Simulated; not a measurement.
# Ba4O8Hg4, PBE: a self-consistent calculation at fixed positions

Program: an electronic-structure code (development build), plane waves with its own PAW datasets. The cell is a known structure type with other elements put in, then strained and with its atoms displaced. It was generated, and needn't be a real material.

## Input

Lengths are in Å, energies in eV and positions fractional. Keys for the starting density, mixing and convergence are left out.

```yaml
crystal:
  lattice:
    - [3.599182, -0.040242, 0.007531]
    - [-0.067818, 6.098671, -0.197782]
    - [0.024587, -0.383186, 11.756305]
  atoms:
    - { symbol: Ba, position: [0.239643, 0.104742, 0.143507] }
    - { symbol: Ba, position: [0.776699, 0.400131, 0.640057] }
    - { symbol: Ba, position: [0.751684, 0.900089, 0.860376] }
    - { symbol: Ba, position: [0.2242, 0.602502, 0.351449] }
    - { symbol: O, position: [0.263661, 0.236965, 0.470339] }
    - { symbol: O, position: [0.768641, 0.263883, 0.964348] }
    - { symbol: O, position: [0.75953, 0.765429, 0.53055] }
    - { symbol: O, position: [0.257451, 0.741219, 0.032589] }
    - { symbol: O, position: [0.254227, 0.64982, 0.75332] }
    - { symbol: O, position: [0.74081, 0.847532, 0.251789] }
    - { symbol: O, position: [0.747394, 0.338591, 0.253067] }
    - { symbol: O, position: [0.259749, 0.141982, 0.751388] }
    - { symbol: Hg, position: [0.252857, 0.908084, 0.609455] }
    - { symbol: Hg, position: [0.750437, 0.602235, 0.103793] }
    - { symbol: Hg, position: [0.746479, 0.104138, 0.393868] }
    - { symbol: Hg, position: [0.24094, 0.39462, 0.887754] }
kpoints:
  mp_grid: { grid: [5, 3, 2], shift: [0.0, 0.5, 0.0] }
magnetization:
  spin_polarized: false
scf:
  occupations: { method: fermi_dirac }
  lower_state_search: "off"
hamiltonian:
  pseudopotentials: { kind: paw }
  xc: pbe
basis:
  ecutwfc: 420
```

## Result

- Free energy: -83592.4751 eV per cell, -5224.5297 eV per atom (its zero depends on the PAW datasets)
- Energy extrapolated to zero smearing: -83592.4693 eV per cell
- Valence electrons: 168
- k-points at the start of the run: 16
- Spin: not polarised

Electrons near each atom are the smooth valence density's integral over a sphere (radii in Å: Ba 1.40, O 0.95, Hg 1.40). The spheres may overlap, only waves up to 11 Å⁻¹ are summed, and the values aren't ionic charges.

| Atom | Electrons |
|---|---|
| Ba 1 | 7.49 |
| Ba 2 | 7.47 |
| Ba 3 | 7.50 |
| Ba 4 | 7.48 |
| O 5 | 5.61 |
| O 6 | 5.62 |
| O 7 | 5.59 |
| O 8 | 5.61 |
| O 9 | 5.62 |
| O 10 | 5.63 |
| O 11 | 5.63 |
| O 12 | 5.66 |
| Hg 13 | 18.74 |
| Hg 14 | 18.68 |
| Hg 15 | 18.76 |
| Hg 16 | 18.76 |

Long-wave Fourier components of the smooth valence density, as the integral over the cell of the density times exp(-iG·r), in electrons:

| h k l | d, Å | Re | Im |
|---|---|---|---|
| 0 0 1 | 11.738 | 0.13 | 0.81 |
| 0 1 0 | 6.088 | 1.35 | -1.43 |
| 0 0 2 | 5.869 | 6.33 | 0.95 |
| 0 1 -1 | 5.553 | -31.3 | 0.99 |
| 0 1 1 | 5.266 | -29.9 | 1.66 |
| 0 1 -2 | 4.369 | -30.8 | 1.05 |
| 0 1 2 | 4.095 | 30.9 | -0.56 |
| 0 0 3 | 3.913 | -0.35 | -0.06 |
| 1 0 0 | 3.599 | 1.54 | 0.03 |
| 1 0 1 | 3.443 | 37.7 | 0.42 |
| 1 0 -1 | 3.438 | -36.0 | -0.70 |
| 0 1 -3 | 3.393 | 4.73 | 0.84 |
| 0 1 3 | 3.198 | 7.59 | 2.49 |
| 1 -1 0 | 3.128 | -1.52 | -0.11 |

This state isn't known to be the ground state.
